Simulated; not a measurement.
# SOH2, RPBE: a self-consistent calculation at fixed positions

Program: an electronic-structure code (development build), plane waves with its own PAW datasets. The system is an isolated atom, molecule or cluster in a periodic box.

## Input

Lengths are in Å, energies in eV and positions fractional. Keys for the starting density, mixing and convergence are left out.

```yaml
crystal:
  lattice:
    - [13.171648, 0.0, 0.0]
    - [0.0, 12.19139, 0.0]
    - [0.0, 0.0, 14.122882]
  atoms:
    - { symbol: S, position: [0.54957584, 0.486640862, 0.44680639] }
    - { symbol: O, position: [0.525174516, 0.513359138, 0.566393223] }
    - { symbol: H, position: [0.45953937, 0.488248174, 0.420086221] }
    - { symbol: H, position: [0.45042416, 0.489558749, 0.579913779] }
kpoints:
  mp_grid: { grid: [1, 1, 1], shift: [0.0, 0.0, 0.0] }
magnetization:
  spin_polarized: false
scf:
  occupations: { method: fermi_dirac }
  lower_state_search: "off"
hamiltonian:
  pseudopotentials: { kind: paw }
  xc: rpbe
basis:
  ecutwfc: 420
```

## Result

- Free energy: -1505.2508 eV per cell, -376.3127 eV per atom (its zero depends on the PAW datasets)
- Energy extrapolated to zero smearing: -1505.2508 eV per cell
- Valence electrons: 14
- k-points at the start of the run: 1
- Spin: not polarised

Electrons near each atom are the smooth valence density's integral over a sphere (radii in Å: S 1.32, O 0.95, H 0.66). The spheres may overlap, only waves up to 11 Å⁻¹ are summed, and the values aren't ionic charges.

| Atom | Electrons |
|---|---|
| S 1 | 5.75 |
| O 2 | 5.74 |
| H 3 | 0.88 |
| H 4 | 0.88 |

Long-wave Fourier components of the smooth valence density, as its integral over the cell times exp(-iG·r), in electrons:

| h k l | d, Å | Re | Im |
|---|---|---|---|
| 0 0 1 | 14.123 | -12.6 | 0.52 |
| 1 0 0 | 13.172 | -13.2 | 2.33 |
| 0 1 0 | 12.191 | -13.4 | -0.07 |
| 1 0 1 | 9.633 | 12.0 | -2.74 |
| 1 0 -1 | 9.633 | 11.7 | -1.50 |
| 0 1 1 | 9.229 | 11.7 | -0.51 |
| 0 1 -1 | 9.229 | 12.4 | 0.65 |
| 1 1 0 | 8.947 | 12.6 | -2.17 |
| 1 -1 0 | 8.947 | 12.6 | -2.24 |
| 1 1 1 | 7.558 | -11.2 | 2.56 |
| 1 1 -1 | 7.558 | -11.6 | 1.36 |
| 1 -1 1 | 7.558 | -11.8 | 2.78 |
| 1 -1 -1 | 7.558 | -10.8 | 1.31 |
| 0 0 2 | 7.061 | 8.81 | -0.99 |

This state isn't known to be the ground state.
